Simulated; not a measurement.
# Zr4As4, a composed functional: a self-consistent calculation at fixed positions

Program: an electronic-structure code (development build), plane waves with its own PAW datasets. The cell is strained, with displaced atoms. It was generated, and needn't be a real material.

## Input

Lengths are in Å, energies in eV and positions fractional. Keys for the starting density, mixing and convergence are left out.

```yaml
crystal:
  lattice:
    - [1.943879, 3.341644, 0.017128]
    - [-1.773648, 3.243361, -0.026773]
    - [0.148496, -0.018835, 12.618203]
  atoms:
    - { symbol: Zr, position: [0.342641, 0.322821, 0.136079] }
    - { symbol: Zr, position: [0.646122, 0.692533, 0.607347] }
    - { symbol: Zr, position: [0.328664, 0.285668, 0.369476] }
    - { symbol: Zr, position: [0.636388, 0.634386, 0.878457] }
    - { symbol: As, position: [0.993319, 0.986193, 0.003044] }
    - { symbol: As, position: [0.039436, 0.006611, 0.509224] }
    - { symbol: As, position: [0.700157, 0.676651, 0.25725] }
    - { symbol: As, position: [0.343354, 0.304869, 0.753373] }
kpoints:
  mp_grid: { grid: [3, 3, 1], shift: [0, 0, 0] }
magnetization:
  spin_polarized: false
scf:
  occupations: { method: fermi_dirac }
hamiltonian:
  pseudopotentials: { kind: paw }
  xc:
    exchange: pbe
    correlation: pbe
    exx: { coeff: 0.448, omega: 0.131 }
basis:
  ecutwfc: 420
```

## Result

The hybrid ran on the mesh above. Its free energy and density were then corrected to a 5×6×2 mesh, by adding the change that a PBE run showed between the two meshes.

- Free energy: -36193.4449 eV per cell, -4524.1806 eV per atom (its zero depends on the PAW datasets)
- Valence electrons: 108
- k-points at the start of the run: 5
- Spin: not polarised

Electrons near each atom are the smooth valence density's integral over a sphere (radii in Å: Zr 1.40, As 1.40). The spheres may overlap, only waves up to 11 Å⁻¹ are summed, and the values aren't ionic charges.

| Atom | Electrons |
|---|---|
| Zr 1 | 10.10 |
| Zr 2 | 10.19 |
| Zr 3 | 10.22 |
| Zr 4 | 10.04 |
| As 5 | 14.50 |
| As 6 | 14.72 |
| As 7 | 14.75 |
| As 8 | 14.44 |

Long-wave Fourier components of the smooth valence density, as its integral over the cell times exp(-iG·r), in electrons:

| h k l | d, Å | Re | Im |
|---|---|---|---|
| 0 0 1 | 12.616 | -1.30 | -1.36 |
| 0 0 2 | 6.308 | 0.47 | 0.04 |
| 0 0 3 | 4.205 | -1.21 | 5.14 |
| 1 0 0 | 3.308 | -3.07 | -2.04 |
| 1 1 0 | 3.289 | -5.68 | -2.62 |
| 1 0 1 | 3.215 | 4.64 | -0.38 |
| 1 1 -1 | 3.186 | 4.61 | 0.36 |
| 1 0 -1 | 3.185 | -4.39 | 4.85 |
| 1 1 1 | 3.180 | 2.93 | 10.2 |
| 0 1 0 | 3.163 | 2.30 | -1.23 |
| 0 0 4 | 3.154 | 17.7 | -7.35 |
| 0 1 -1 | 3.084 | -5.83 | -0.44 |
| 0 1 1 | 3.053 | 1.96 | 0.41 |
| 1 0 2 | 2.953 | 27.6 | -2.90 |

This state isn't known to be the ground state.
